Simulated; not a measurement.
# O2NaTl, PBEsol with spin-orbit coupling: a self-consistent calculation at fixed positions

Program: an electronic-structure code (development build), plane waves with its own PAW datasets. The cell matches entry 1538285 of the Crystallography Open Database, at 1.024 times its volume per atom.

## Input

Lengths are in Å, energies in eV and positions fractional. Keys for the starting density, mixing and convergence are left out.

```yaml
crystal:
  lattice:
    - [1.688556, 2.92466, 0.0]
    - [-1.688556, 2.92466, 0.0]
    - [0.0, -1.949773, 5.544513]
  atoms:
    - { symbol: O, position: [0.25, 0.25, 0.75] }
    - { symbol: O, position: [0.75, 0.75, 0.25] }
    - { symbol: Na, position: [0.5, 0.5, 0.5] }
    - { symbol: Tl, position: [0.0, 0.0, 0.0] }
kpoints:
  mp_grid: { grid: [6, 6, 3], shift: [0.0, 0.0, 0.0] }
magnetization:
  noncollinear: true
  spin_orbit: true
scf:
  occupations: { method: fermi_dirac }
hamiltonian:
  pseudopotentials: { kind: paw_fr }
  xc: pbesol
basis:
  ecutwfc: 420
```

## Result

- Free energy: -13927.3198 eV per cell, -3481.8299 eV per atom (its zero depends on the PAW datasets)
- Energy extrapolated to zero smearing: -13927.3176 eV per cell
- Valence electrons: 34
- k-points at the start of the run: 34
- Spin: spinor wavefunctions, with every site's spin moment under 0.01 μB

Electrons near each atom are the smooth valence density's integral over a sphere (radii in Å: O 0.95, Na 1.40, Tl 1.40). The spheres may overlap, only waves up to 11 Å⁻¹ are summed, and the values aren't ionic charges.

| Atom | Electrons |
|---|---|
| O 1 | 5.50 |
| O 2 | 5.50 |
| Na 3 | 8.46 |
| Tl 4 | 11.21 |

Long-wave Fourier components of the smooth valence density, as its integral over the cell times exp(-iG·r), in electrons:

| h k l | d, Å | Re | Im |
|---|---|---|---|
| 0 0 1 | 5.545 | 2.41 | 0.00 |
| 1 1 -1 | 2.881 | 0.03 | 0.00 |
| 0 1 0 | 2.881 | 0.03 | 0.00 |
| 1 0 0 | 2.881 | 0.03 | 0.00 |
| 0 0 2 | 2.772 | 4.33 | 0.00 |
| 1 1 0 | 2.759 | 4.29 | 0.00 |
| 0 1 -1 | 2.759 | 4.29 | 0.00 |
| 1 0 -1 | 2.759 | 4.29 | 0.00 |
| 1 1 -2 | 2.392 | 18.6 | 0.00 |
| 0 1 1 | 2.392 | 18.6 | 0.00 |
| 1 0 1 | 2.392 | 18.6 | 0.00 |
| 1 1 1 | 2.196 | -1.11 | 0.00 |
| 0 1 -2 | 2.196 | -1.11 | 0.00 |
| 1 0 -2 | 2.196 | -1.11 | 0.00 |

This state isn't known to be the ground state.
